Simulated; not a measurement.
# SrClO, r2SCAN: a self-consistent calculation at fixed positions

Program: an electronic-structure code (development build), plane waves with its own PAW datasets. The system is an isolated atom, molecule or cluster in a periodic box.

## Input

Lengths are in Å, energies in eV and positions fractional. Keys for the starting density, mixing and convergence are left out.

```yaml
crystal:
  lattice:
    - [14.654451, 0.0, 0.0]
    - [0.0, 14.654451, 0.0]
    - [0.0, 0.0, 14.654451]
  atoms:
    - { symbol: Sr, position: [0.5, 0.5, 0.5] }
    - { symbol: Cl, position: [0.36950126, 0.63049874, 0.581428775] }
    - { symbol: O, position: [0.5, 0.36950126, 0.386795855] }
kpoints:
  mp_grid: { grid: [1, 1, 1], shift: [0.0, 0.0, 0.0] }
magnetization:
  spin_polarized: false
scf:
  occupations: { method: fermi_dirac }
  lower_state_search: "off"
hamiltonian:
  pseudopotentials: { kind: paw }
  xc: r2scan
total_charge: 1
basis:
  ecutwfc: 500
```

## Result

- Free energy: -5198.2154 eV per cell, -1732.7385 eV per atom (its zero depends on the PAW datasets)
- Energy extrapolated to zero smearing: -5197.9821 eV per cell
- Valence electrons: 22
- k-points at the start of the run: 1
- Spin: not polarised

Electrons near each atom are the smooth valence density's integral over a sphere (radii in Å: Sr 1.40, Cl 1.28, O 0.95). The spheres may overlap, only waves up to 11 Å⁻¹ are summed, and the values aren't ionic charges.

| Atom | Electrons |
|---|---|
| Sr 1 | 7.86 |
| Cl 2 | 5.99 |
| O 3 | 5.20 |

Long-wave Fourier components of the smooth valence density, as its integral over the cell times exp(-iG·r), in electrons:

| h k l | d, Å | Re | Im |
|---|---|---|---|
| 0 0 1 | 14.655 | -19.1 | -0.64 |
| 0 1 0 | 14.655 | -17.3 | 0.57 |
| 1 0 0 | 14.655 | -19.3 | -5.13 |
| 0 1 1 | 10.362 | 9.95 | -0.48 |
| 0 1 -1 | 10.362 | 20.6 | -1.39 |
| 1 0 1 | 10.362 | 19.2 | 6.06 |
| 1 0 -1 | 10.362 | 14.3 | 2.64 |
| 1 1 0 | 10.362 | 19.0 | 4.48 |
| 1 -1 0 | 10.362 | 11.8 | 2.37 |
| 1 1 1 | 8.461 | -13.8 | -2.83 |
| 1 1 -1 | 8.461 | -19.6 | -3.87 |
| 1 -1 1 | 8.461 | -16.7 | -5.31 |
| 1 -1 -1 | 8.461 | -4.54 | 0.39 |
| 0 0 2 | 7.327 | 11.9 | 0.43 |

This state isn't known to be the ground state.
